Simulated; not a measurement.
# Ba2O6TbSb, PBE: a self-consistent calculation at fixed positions

Program: an electronic-structure code (development build), plane waves with its own PAW datasets. The cell is a slab in vacuum. It was generated, and needn't be a real material.

## Input

Lengths are in Å, energies in eV and positions fractional. Keys for the starting density, mixing and convergence are left out.

```yaml
crystal:
  lattice:
    - [5.933477, 0.0, 0.0]
    - [-0.521116, -8.430839, 0.0]
    - [0.0, 0.0, 12.345361]
  atoms:
    - { symbol: Ba, position: [0.124131, 0.63021, 0.192484] }
    - { symbol: Ba, position: [0.126574, 0.123184, 0.187701] }
    - { symbol: O, position: [0.889776, 0.880134, 0.062191] }
    - { symbol: O, position: [0.38241, 0.363703, 0.066842] }
    - { symbol: O, position: [0.843439, 0.383962, 0.070502] }
    - { symbol: O, position: [0.359031, 0.872049, 0.060566] }
    - { symbol: O, position: [0.614637, 0.609918, 0.191273] }
    - { symbol: O, position: [0.624849, 0.149798, 0.189447] }
    - { symbol: Tb, position: [0.624817, 0.88814, 0.190517] }
    - { symbol: Sb, position: [0.62156, 0.375858, 0.185763] }
kpoints:
  mp_grid: { grid: [3, 2, 1], shift: [0.5, 0.5, 0.0] }
magnetization:
  spin_polarized: false
scf:
  occupations: { method: fermi_dirac }
  lower_state_search: "off"
hamiltonian:
  pseudopotentials: { kind: paw }
  xc: pbe
basis:
  ecutwfc: 420
```

## Result

- Free energy: -31724.9762 eV per cell, -3172.4976 eV per atom (its zero depends on the PAW datasets)
- Energy extrapolated to zero smearing: -31724.5471 eV per cell
- Valence electrons: 90
- k-points at the start of the run: 3
- Spin: not polarised

Electrons near each atom are the smooth valence density's integral over a sphere (radii in Å: Ba 1.40, O 0.95, Tb 1.40, Sb 1.40). The spheres may overlap, only waves up to 11 Å⁻¹ are summed, and the values aren't ionic charges.

| Atom | Electrons |
|---|---|
| Ba 1 | 7.31 |
| Ba 2 | 7.32 |
| O 3 | 5.39 |
| O 4 | 5.47 |
| O 5 | 5.52 |
| O 6 | 5.38 |
| O 7 | 5.61 |
| O 8 | 5.69 |
| Tb 9 | 17.02 |
| Sb 10 | 13.78 |

Long-wave Fourier components of the smooth valence density, as its integral over the cell times exp(-iG·r), in electrons:

| h k l | d, Å | Re | Im |
|---|---|---|---|
| 0 0 1 | 12.345 | 45.9 | -67.4 |
| 0 1 0 | 8.431 | 2.83 | 0.76 |
| 0 1 1 | 6.962 | 1.84 | -2.16 |
| 0 1 -1 | 6.962 | 0.69 | 2.16 |
| 0 0 2 | 6.173 | -24.0 | -55.0 |
| 1 0 0 | 5.922 | -19.3 | 18.1 |
| 1 0 1 | 5.340 | 9.48 | 24.1 |
| 1 0 -1 | 5.340 | -23.9 | -10.8 |
| 1 -1 0 | 4.993 | -0.70 | -0.87 |
| 0 1 2 | 4.981 | -1.79 | -2.03 |
| 0 1 -2 | 4.981 | -0.78 | 0.56 |
| 1 1 0 | 4.711 | 0.51 | 1.43 |
| 1 -1 1 | 4.629 | 0.78 | -1.23 |
| 1 -1 -1 | 4.629 | -0.86 | -2.86 |

This state isn't known to be the ground state.
